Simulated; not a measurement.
# HgS4Ag, PBE: a self-consistent calculation at fixed positions

Program: an electronic-structure code (development build), plane waves with its own PAW datasets. The cell is a known structure type with other elements put in, then strained and with its atoms displaced. It was generated, and needn't be a real material.

## Input

Lengths are in Å, energies in eV and positions fractional. Keys for the starting density, mixing and convergence are left out.

```yaml
crystal:
  lattice:
    - [-0.011497, 0.003657, 4.309784]
    - [5.758048, -5.760206, 2.134803]
    - [5.83836, 5.829021, -2.165285]
  atoms:
    - { symbol: Hg, position: [0.967695, 0.99316, 0.00857] }
    - { symbol: S, position: [0.406044, 0.039692, 0.300226] }
    - { symbol: S, position: [0.553888, 0.275071, 0.984349] }
    - { symbol: S, position: [0.174149, 0.965152, 0.711719] }
    - { symbol: S, position: [0.891657, 0.698493, 0.037262] }
    - { symbol: Ag, position: [0.773825, 0.499547, 0.511599] }
kpoints:
  mp_grid: { grid: [5, 3, 3], shift: [0.0, 0.0, 0.5] }
magnetization:
  spin_polarized: false
scf:
  occupations: { method: fermi_dirac }
  lower_state_search: "off"
hamiltonian:
  pseudopotentials: { kind: paw }
  xc: pbe
basis:
  ecutwfc: 420
```

## Result

- Free energy: -25002.1370 eV per cell, -4167.0228 eV per atom (its zero depends on the PAW datasets)
- Energy extrapolated to zero smearing: -25001.8435 eV per cell
- Valence electrons: 63
- k-points at the start of the run: 23
- Spin: not polarised

Electrons near each atom are the smooth valence density's integral over a sphere (radii in Å: Hg 1.40, S 1.32, Ag 1.40). The spheres may overlap, only waves up to 11 Å⁻¹ are summed, and the values aren't ionic charges.

| Atom | Electrons |
|---|---|
| Hg 1 | 18.41 |
| S 2 | 4.79 |
| S 3 | 4.85 |
| S 4 | 4.78 |
| S 5 | 4.85 |
| Ag 6 | 17.64 |

Long-wave Fourier components of the smooth valence density, as its integral over the cell times exp(-iG·r), in electrons:

| h k l | d, Å | Re | Im |
|---|---|---|---|
| 0 0 1 | 8.247 | 8.59 | -0.33 |
| 0 1 0 | 8.150 | 8.81 | 0.38 |
| 0 1 1 | 5.798 | 28.4 | -1.09 |
| 0 1 -1 | 5.796 | 29.5 | 2.36 |
| 0 0 2 | 4.124 | 30.6 | -4.29 |
| 0 2 0 | 4.075 | 30.0 | 0.05 |
| 1 0 -1 | 4.047 | 11.7 | -9.60 |
| 1 0 0 | 4.042 | 15.0 | 15.9 |
| 1 1 -1 | 4.037 | 13.0 | 19.0 |
| 1 1 0 | 4.033 | 9.94 | -9.83 |
| 0 1 2 | 3.680 | -3.90 | 1.48 |
| 0 1 -2 | 3.679 | -9.86 | -1.13 |
| 0 2 1 | 3.654 | -10.7 | 1.10 |
| 0 2 -1 | 3.653 | -3.99 | -0.37 |

This state isn't known to be the ground state.
